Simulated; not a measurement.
# Fe4Cl4O4, a composed functional: a self-consistent calculation at fixed positions

Program: an electronic-structure code (development build), plane waves with its own PAW datasets. The cell is a slab in vacuum. It was generated, and needn't be a real material.

## Input

Lengths are in Å, energies in eV and positions fractional. Keys for the starting density, mixing and convergence are left out.

```yaml
crystal:
  lattice:
    - [8.473806, 0.0, 0.0]
    - [-0.107406, -3.306697, 0.0]
    - [0.0, 0.0, 22.27790132]
  atoms:
    - { symbol: Fe, position: [0.052395, 0.740039, 0.40910249] }
    - { symbol: Fe, position: [0.851529, 0.690328, 0.55175901] }
    - { symbol: Fe, position: [0.757915, 0.224953, 0.44695109] }
    - { symbol: Fe, position: [0.571957, 0.180742, 0.5987822] }
    - { symbol: Cl, position: [0.216173, 0.214451, 0.43974526] }
    - { symbol: Cl, position: [0.023964, 0.197106, 0.58576778] }
    - { symbol: Cl, position: [0.595062, 0.753488, 0.42078261] }
    - { symbol: Cl, position: [0.386187, 0.71382, 0.56360461] }
    - { symbol: O, position: [0.927815, 0.250653, 0.38154402] }
    - { symbol: O, position: [0.729144, 0.199701, 0.53311682] }
    - { symbol: O, position: [0.894267, 0.753256, 0.47180627] }
    - { symbol: O, position: [0.701417, 0.713273, 0.61845598] }
kpoints:
  mp_grid: { grid: [2, 5, 1], shift: [0.5, 0.0, 0.0] }
magnetization:
  spin_polarized: false
scf:
  occupations: { method: cold, width: 0.0437 }
  lower_state_search: "off"
hamiltonian:
  pseudopotentials: { kind: paw }
  xc: { exchange: r2scan, correlation: pbe }
efield:
  axis: 3
  dipole_correction: true
  amplitude: 0.103
basis:
  ecutwfc: 500
```

## Result

- Free energy: -24547.4869 eV per cell, -2045.6239 eV per atom (its zero depends on the PAW datasets)
- Energy extrapolated to zero smearing: -24547.4862 eV per cell
- Valence electrons: 116
- k-points at the start of the run: 5
- Spin: not polarised

Electrons near each atom are the smooth valence density's integral over a sphere (radii in Å: Fe 1.40, Cl 1.28, O 0.95). The spheres may overlap, only waves up to 11 Å⁻¹ are summed, and the values aren't ionic charges.

| Atom | Electrons |
|---|---|
| Fe 1 | 15.81 |
| Fe 2 | 16.33 |
| Fe 3 | 16.04 |
| Fe 4 | 15.57 |
| Cl 5 | 6.31 |
| Cl 6 | 6.25 |
| Cl 7 | 6.33 |
| Cl 8 | 6.22 |
| O 9 | 5.55 |
| O 10 | 5.72 |
| O 11 | 5.74 |
| O 12 | 5.58 |

Long-wave Fourier components of the smooth valence density, as the integral over the cell of the density times exp(-iG·r), in electrons:

| h k l | d, Å | Re | Im |
|---|---|---|---|
| 0 0 1 | 22.278 | -102 | 1.07 |
| 0 0 2 | 11.139 | 64.1 | -1.18 |
| 1 0 0 | 8.469 | 15.4 | 38.6 |
| 1 0 1 | 7.917 | -20.4 | -49.7 |
| 1 0 -1 | 7.917 | -7.69 | -19.5 |
| 0 0 3 | 7.426 | -17.7 | -0.02 |
| 1 0 2 | 6.742 | 20.5 | 47.7 |
| 1 0 -2 | 6.742 | 0.68 | 0.80 |
| 1 0 3 | 5.584 | -15.4 | -33.7 |
| 1 0 -3 | 5.584 | 3.01 | 9.78 |
| 0 0 4 | 5.569 | -21.6 | 2.03 |
| 1 0 4 | 4.654 | 6.97 | 13.2 |
| 1 0 -4 | 4.654 | -2.73 | -9.30 |
| 0 0 5 | 4.456 | 43.4 | -3.79 |

This state isn't known to be the ground state. Spin polarisation was switched off, and a magnetic state may lie much lower.
